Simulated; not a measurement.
# B2GdCo2, r2SCAN +U: a self-consistent calculation at fixed positions

Program: an electronic-structure code (development build), plane waves with its own PAW datasets. The cell matches entry 1510995 of the Crystallography Open Database, at 1.036 times its volume per atom.

## Input

Lengths are in Å, energies in eV and positions fractional. Keys for the starting density, mixing and convergence are left out.

```yaml
crystal:
  lattice:
    - [-1.83535645, 1.83535645, 5.01131229]
    - [1.83535645, -1.83535645, 5.01131229]
    - [1.83535645, 1.83535645, -5.01131229]
  atoms:
    - { symbol: B, position: [0.375, 0.375, 0.0] }
    - { symbol: B, position: [0.625, 0.625, 0.0] }
    - { symbol: Gd, position: [0.0, 0.0, 0.0], spin: 7.0 }
    - { symbol: Co, position: [0.75, 0.25, 0.5], spin: -3.0 }
    - { symbol: Co, position: [0.25, 0.75, 0.5], spin: 3.0 }
kpoints:
  mp_grid: { grid: [5, 5, 7], shift: [0.0, 0.0, 0.0] }
magnetization:
  spin_polarized: true
scf:
  occupations: { method: cold, width: 0.0451 }
hamiltonian:
  pseudopotentials: { kind: paw }
  xc: r2scan
  hubbard:
    projectors: all-electron-ortho-atomic
    sites:
      - { species: Co, l: d, u_eff: 4.05 }
      - { species: Gd, l: f, u_eff: 6.04 }
basis:
  ecutwfc: 500
```

## Result

- Free energy: -19918.6987 eV per cell, -3983.7397 eV per atom (its zero depends on the PAW datasets)
- Energy extrapolated to zero smearing: -19918.6987 eV per cell
- Valence electrons: 58
- k-points at the start of the run: 54
- Spin: collinear
- Total spin moment of the cell: about 7.7 μB

Electrons near each atom are the smooth valence density's integral over a sphere (radii in Å: B 1.15, Gd 1.40, Co 1.39). The spheres may overlap, only waves up to 11 Å⁻¹ are summed, and the values aren't ionic charges. The spin moments are the program's own, from other spheres that don't overlap.

| Atom | Electrons | Spin moment, μB |
|---|---|---|
| B 1 | 2.63 | 0.02 |
| B 2 | 2.63 | 0.02 |
| Gd 3 | 15.76 | 7.15 |
| Co 4 | 16.86 | -1.78 |
| Co 5 | 16.83 | 1.95 |

Long-wave Fourier components of the smooth valence density, as its integral over the cell times exp(-iG·r), in electrons:

| h k l | d, Å | Re | Im |
|---|---|---|---|
| 1 1 -1 | 5.011 | -15.8 | 0.00 |
| 0 1 -1 | 3.447 | 9.24 | 0.00 |
| 1 0 -1 | 3.447 | 9.24 | 0.00 |
| 1 0 0 | 3.447 | 9.24 | 0.00 |
| 0 1 0 | 3.447 | 9.24 | 0.00 |
| 0 0 1 | 2.596 | -12.1 | 0.00 |
| 1 -1 0 | 2.596 | -12.1 | 0.00 |
| 2 2 -2 | 2.506 | 29.3 | 0.00 |
| 2 1 -2 | 2.471 | 9.85 | 0.04 |
| 1 2 -2 | 2.471 | 9.85 | -0.04 |
| 1 2 -1 | 2.471 | 9.85 | 0.04 |
| 2 1 -1 | 2.471 | 9.85 | -0.04 |
| 1 1 -2 | 2.305 | 29.3 | 0.00 |
| 2 0 -1 | 2.305 | 29.3 | 0.00 |

This state isn't known to be the ground state.
